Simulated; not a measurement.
# I4Bi4, r2SCAN: a self-consistent calculation at fixed positions

Program: an electronic-structure code (development build), plane waves with its own PAW datasets. The cell is strained, with displaced atoms. It was generated, and needn't be a real material.

## Input

Lengths are in Å, energies in eV and positions fractional. Keys for the starting density, mixing and convergence are left out.

```yaml
crystal:
  lattice:
    - [0.00111, 4.494635, 0.002379]
    - [7.296498, -2.245516, -0.003833]
    - [3.270109, -0.004556, -10.126281]
  atoms:
    - { symbol: I, position: [0.835192, 0.75374, 0.601264] }
    - { symbol: I, position: [0.129412, 0.300421, 0.383249] }
    - { symbol: Bi, position: [0.321347, 0.399815, 0.707177] }
    - { symbol: Bi, position: [0.826921, 0.573534, 0.296538] }
    - { symbol: Bi, position: [0.803107, 0.647895, 0.995938] }
    - { symbol: Bi, position: [0.159408, 0.323415, 0.993961] }
    - { symbol: I, position: [0.515977, 0.039476, 0.747971] }
    - { symbol: I, position: [0.428512, 0.916686, 0.22665] }
kpoints:
  mp_grid: { grid: [4, 3, 2], shift: [0.0, 0.0, 0.5] }
magnetization:
  spin_polarized: false
scf:
  occupations: { method: fermi_dirac }
  lower_state_search: "off"
hamiltonian:
  pseudopotentials: { kind: paw }
  xc: r2scan
basis:
  ecutwfc: 500
```

## Result

- Free energy: -79757.8457 eV per cell, -9969.7307 eV per atom (its zero depends on the PAW datasets)
- Energy extrapolated to zero smearing: -79757.8433 eV per cell
- Valence electrons: 128
- k-points at the start of the run: 12
- Spin: not polarised

Electrons near each atom are the smooth valence density's integral over a sphere (radii in Å: I 1.40, Bi 1.40). The spheres may overlap, only waves up to 11 Å⁻¹ are summed, and the values aren't ionic charges.

| Atom | Electrons |
|---|---|
| I 1 | 15.06 |
| I 2 | 15.12 |
| Bi 3 | 12.67 |
| Bi 4 | 12.72 |
| Bi 5 | 12.72 |
| Bi 6 | 12.75 |
| I 7 | 15.04 |
| I 8 | 15.05 |

Long-wave Fourier components of the smooth valence density, as the integral over the cell of the density times exp(-iG·r), in electrons:

| h k l | d, Å | Re | Im |
|---|---|---|---|
| 0 0 1 | 10.125 | -2.48 | -0.06 |
| 0 1 0 | 6.943 | -12.0 | 1.61 |
| 0 1 1 | 6.781 | 3.04 | 4.39 |
| 0 0 2 | 5.062 | -17.8 | -1.94 |
| 0 1 -1 | 5.048 | -7.04 | -6.29 |
| 0 1 2 | 4.865 | 1.29 | -9.96 |
| 1 0 0 | 4.277 | 0.45 | -1.70 |
| 1 -1 0 | 4.275 | 12.1 | -1.12 |
| 1 -1 -1 | 4.081 | -5.47 | -12.8 |
| 1 0 1 | 4.080 | -5.92 | -13.6 |
| 1 0 -1 | 3.814 | -2.59 | 9.36 |
| 1 -1 1 | 3.810 | -6.59 | 9.95 |
| 0 2 1 | 3.646 | 10.7 | -4.81 |
| 0 1 -2 | 3.598 | -36.5 | 8.31 |

This state isn't known to be the ground state.
